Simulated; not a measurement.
# Ge4Mg2Sm4, PBE: a self-consistent calculation at fixed positions

Program: an electronic-structure code (development build), plane waves with its own PAW datasets. The cell is a known structure type with other elements put in, then strained and with its atoms displaced. It was generated, and needn't be a real material.

## Input

Lengths are in Å, energies in eV and positions fractional. Keys for the starting density, mixing and convergence are left out.

```yaml
crystal:
  lattice:
    - [7.691801, 0.005358, -0.116576]
    - [0.005358, 7.346636, -0.153416]
    - [-0.068474, -0.090114, 4.418726]
  atoms:
    - { symbol: Ge, position: [0.138331, 0.596347, 0.511584] }
    - { symbol: Ge, position: [0.364927, 0.114725, 0.489985] }
    - { symbol: Ge, position: [0.87346, 0.392459, 0.505947] }
    - { symbol: Ge, position: [0.640231, 0.860716, 0.513285] }
    - { symbol: Mg, position: [0.986703, 0.009492, 0.498015] }
    - { symbol: Mg, position: [0.506171, 0.489674, 0.549166] }
    - { symbol: Sm, position: [0.174199, 0.32525, 0.005102] }
    - { symbol: Sm, position: [0.660993, 0.182769, 0.986428] }
    - { symbol: Sm, position: [0.824336, 0.687532, 0.015848] }
    - { symbol: Sm, position: [0.32498, 0.823932, 0.002711] }
kpoints:
  mp_grid: { grid: [3, 3, 4], shift: [0.0, 0.0, 0.5] }
magnetization:
  spin_polarized: false
scf:
  occupations: { method: fermi_dirac }
  lower_state_search: "off"
hamiltonian:
  pseudopotentials: { kind: paw }
  xc: pbe
basis:
  ecutwfc: 420
```

## Result

- Free energy: -53994.1079 eV per cell, -5399.4108 eV per atom (its zero depends on the PAW datasets)
- Energy extrapolated to zero smearing: -53992.4773 eV per cell
- Valence electrons: 140
- k-points at the start of the run: 18
- Spin: not polarised

Electrons near each atom are the smooth valence density's integral over a sphere (radii in Å: Ge 1.40, Mg 1.40, Sm 1.40). The spheres may overlap, only waves up to 11 Å⁻¹ are summed, and the values aren't ionic charges.

| Atom | Electrons |
|---|---|
| Ge 1 | 13.00 |
| Ge 2 | 12.93 |
| Ge 3 | 12.98 |
| Ge 4 | 12.95 |
| Mg 5 | 8.85 |
| Mg 6 | 8.88 |
| Sm 7 | 13.70 |
| Sm 8 | 13.68 |
| Sm 9 | 13.68 |
| Sm 10 | 13.66 |

Long-wave Fourier components of the smooth valence density, as its integral over the cell times exp(-iG·r), in electrons:

| h k l | d, Å | Re | Im |
|---|---|---|---|
| 1 0 0 | 7.689 | -0.47 | 0.20 |
| 0 1 0 | 7.342 | -2.47 | -0.26 |
| 1 1 0 | 5.311 | -20.3 | 0.18 |
| 1 -1 0 | 5.309 | -14.1 | 0.93 |
| 0 0 1 | 4.414 | -15.9 | 3.20 |
| 1 0 -1 | 3.880 | -0.43 | 1.74 |
| 0 1 -1 | 3.854 | 1.71 | 3.13 |
| 2 0 0 | 3.845 | -13.4 | -0.12 |
| 1 0 1 | 3.779 | -2.97 | -3.94 |
| 0 1 1 | 3.716 | 2.57 | -1.97 |
| 0 2 0 | 3.671 | -5.31 | 2.05 |
| 1 1 -1 | 3.483 | 1.17 | -1.71 |
| 1 -1 1 | 3.409 | -5.19 | -2.52 |
| 2 1 0 | 3.406 | -2.23 | -0.09 |

This state isn't known to be the ground state.
